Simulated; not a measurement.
# Ba2TiTeO6, PBE +U: a self-consistent calculation at fixed positions

Program: an electronic-structure code (development build), plane waves with its own PAW datasets. The cell is a known structure type with other elements put in, at an estimated volume. It was generated, and needn't be a real material.

## Input

Lengths are in Å, energies in eV and positions fractional. Keys for the starting density, mixing and convergence are left out.

```yaml
crystal:
  lattice:
    - [0.0, 4.07841275, 4.07841275]
    - [4.07841275, 0.0, 4.07841275]
    - [4.07841275, 4.07841275, 0.0]
  atoms:
    - { symbol: Ba, position: [0.25, 0.25, 0.25] }
    - { symbol: Ba, position: [0.75, 0.75, 0.75] }
    - { symbol: Ti, position: [0.0, 0.0, 0.0] }
    - { symbol: Te, position: [0.5, 0.5, 0.5] }
    - { symbol: O, position: [0.73535, 0.26465, 0.26465] }
    - { symbol: O, position: [0.26465, 0.73535, 0.26465] }
    - { symbol: O, position: [0.26465, 0.73535, 0.73535] }
    - { symbol: O, position: [0.73535, 0.26465, 0.73535] }
    - { symbol: O, position: [0.26465, 0.26465, 0.73535] }
    - { symbol: O, position: [0.73535, 0.73535, 0.26465] }
kpoints:
  mp_grid: { grid: [4, 4, 4], shift: [0.0, 0.0, 0.0] }
magnetization:
  spin_polarized: true
scf:
  occupations: { method: cold, width: 0.0301 }
hamiltonian:
  pseudopotentials: { kind: paw }
  xc: pbe
  hubbard:
    projectors: all-electron-ortho-atomic
    sites: [{ species: Ti, l: d, u: 5.43, j: 0.54 }]
basis:
  ecutwfc: 420
```

## Result

- Free energy: -24787.2498 eV per cell, -2478.7250 eV per atom (its zero depends on the PAW datasets)
- Energy extrapolated to zero smearing: -24787.2498 eV per cell
- Valence electrons: 84
- k-points at the start of the run: 36 (the crystal's symmetry wasn't imposed)
- Spin: collinear
- Total spin moment of the cell: about 2.0 μB

Electrons near each atom are the smooth valence density's integral over a sphere (radii in Å: Ba 1.40, Ti 1.40, Te 1.40, O 0.95). The spheres may overlap, only waves up to 11 Å⁻¹ are summed, and the values aren't ionic charges. The spin moments are the program's own, from other spheres that don't overlap.

| Atom | Electrons | Spin moment, μB |
|---|---|---|
| Ba 1 | 7.41 | 0.01 |
| Ba 2 | 7.41 | 0.01 |
| Ti 3 | 11.06 | 1.38 |
| Te 4 | 15.47 | 0.00 |
| O 5 | 5.78 | 0.01 |
| O 6 | 5.78 | 0.01 |
| O 7 | 5.78 | 0.01 |
| O 8 | 5.78 | 0.01 |
| O 9 | 5.78 | 0.01 |
| O 10 | 5.78 | 0.01 |

Eigenvalues of the Hubbard occupation matrices (spin up; spin down):

- Ti 3 3d: 0.06 0.11 0.11 0.98 0.98; 0.04 0.04 0.06 0.11 0.11

Long-wave Fourier components of the smooth valence density, as its integral over the cell times exp(-iG·r), in electrons:

| h k l | d, Å | Re | Im |
|---|---|---|---|
| 0 0 1 | 4.709 | -5.72 | 0.00 |
| 0 1 0 | 4.709 | -5.69 | 0.00 |
| 1 0 0 | 4.709 | -5.72 | 0.00 |
| 1 1 1 | 4.709 | -5.72 | 0.00 |
| 0 1 1 | 4.078 | 20.0 | 0.00 |
| 1 0 1 | 4.078 | 20.0 | 0.00 |
| 1 1 0 | 4.078 | 20.0 | 0.00 |
| 1 2 1 | 2.884 | 13.8 | 0.00 |
| 2 1 1 | 2.884 | 13.7 | 0.00 |
| 0 1 -1 | 2.884 | 13.8 | 0.00 |
| 1 0 -1 | 2.884 | 13.7 | 0.00 |
| 1 1 2 | 2.884 | 13.7 | 0.00 |
| 1 -1 0 | 2.884 | 13.8 | 0.00 |
| 0 1 2 | 2.459 | -0.77 | 0.00 |

This state isn't known to be the ground state.
